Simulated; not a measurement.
# Yb4Co2O4, PBE +U: a self-consistent calculation at fixed positions

Program: an electronic-structure code (development build), plane waves with its own PAW datasets. The cell is a known structure type with other elements put in, at an estimated volume. It was generated, and needn't be a real material.

## Input

Lengths are in Å, energies in eV and positions fractional. Keys for the starting density, mixing and convergence are left out.

```yaml
crystal:
  lattice:
    - [0.0, 3.88179084, 0.0]
    - [4.85223829, -1.94089491, 0.0]
    - [-0.38076302, 1.94089491, -8.18426615]
  atoms:
    - { symbol: Yb, position: [0.00122, 0.6746, 0.67216] }
    - { symbol: Yb, position: [0.99878, 0.3254, 0.32784] }
    - { symbol: Co, position: [0.2732, 0.9175, 0.3711] }
    - { symbol: Co, position: [0.7268, 0.0825, 0.6289] }
    - { symbol: O, position: [0.4911, 0.8594, 0.8772] }
    - { symbol: O, position: [0.5089, 0.1406, 0.1228] }
    - { symbol: O, position: [0.3535, 0.272, 0.565] }
    - { symbol: O, position: [0.6465, 0.728, 0.435] }
    - { symbol: Yb, position: [0.18766, 0.26765, 0.89233] }
    - { symbol: Yb, position: [0.81234, 0.73235, 0.10767] }
kpoints:
  mp_grid: { grid: [5, 4, 3], shift: [0.0, 0.0, 0.0] }
magnetization:
  spin_polarized: true
scf:
  occupations: { method: cold, width: 0.0266 }
hamiltonian:
  pseudopotentials: { kind: paw }
  xc: pbe
  hubbard:
    projectors: all-electron-ortho-atomic
    sites:
      - { species: Co, l: d, u_eff: 1.35 }
      - { species: Yb, l: f, u_eff: 2.53 }
basis:
  ecutwfc: 420
```

## Result

- Free energy: -67699.7419 eV per cell, -6769.9742 eV per atom (its zero depends on the PAW datasets)
- Energy extrapolated to zero smearing: -67699.7421 eV per cell
- Valence electrons: 154
- k-points at the start of the run: 31
- Spin: collinear
- Total spin moment of the cell: about 2.8 μB

Electrons near each atom are the smooth valence density's integral over a sphere (radii in Å: Yb 1.40, Co 1.39, O 0.95). The spheres may overlap, only waves up to 11 Å⁻¹ are summed, and the values aren't ionic charges. The spin moments are the program's own, from other spheres that don't overlap.

| Atom | Electrons | Spin moment, μB |
|---|---|---|
| Yb 1 | 22.17 | 0.03 |
| Yb 2 | 22.17 | 0.03 |
| Co 3 | 16.47 | 1.63 |
| Co 4 | 16.47 | 1.63 |
| O 5 | 5.49 | -0.01 |
| O 6 | 5.49 | -0.01 |
| O 7 | 5.51 | 0.06 |
| O 8 | 5.51 | 0.06 |
| Yb 9 | 22.09 | -0.06 |
| Yb 10 | 22.09 | -0.06 |

Long-wave Fourier components of the smooth valence density, as its integral over the cell times exp(-iG·r), in electrons:

| h k l | d, Å | Re | Im |
|---|---|---|---|
| 0 0 1 | 8.184 | -10.7 | 0.00 |
| 0 1 0 | 4.847 | 8.37 | 0.00 |
| 0 1 -1 | 4.258 | -8.77 | 0.00 |
| 0 0 2 | 4.092 | -7.32 | 0.00 |
| 0 1 1 | 4.088 | -3.61 | 0.00 |
| 1 0 0 | 3.532 | 30.0 | 0.00 |
| 1 -1 1 | 3.532 | 30.0 | 0.00 |
| 1 0 1 | 3.507 | -0.18 | 0.00 |
| 1 -1 0 | 3.507 | -0.18 | 0.00 |
| 0 1 -2 | 3.201 | -25.7 | 0.00 |
| 0 1 2 | 3.058 | 36.9 | 0.00 |
| 1 0 -1 | 3.031 | -9.04 | 0.00 |
| 1 -1 2 | 3.031 | -9.04 | 0.00 |
| 1 0 2 | 2.983 | 30.2 | 0.00 |

This state isn't known to be the ground state.
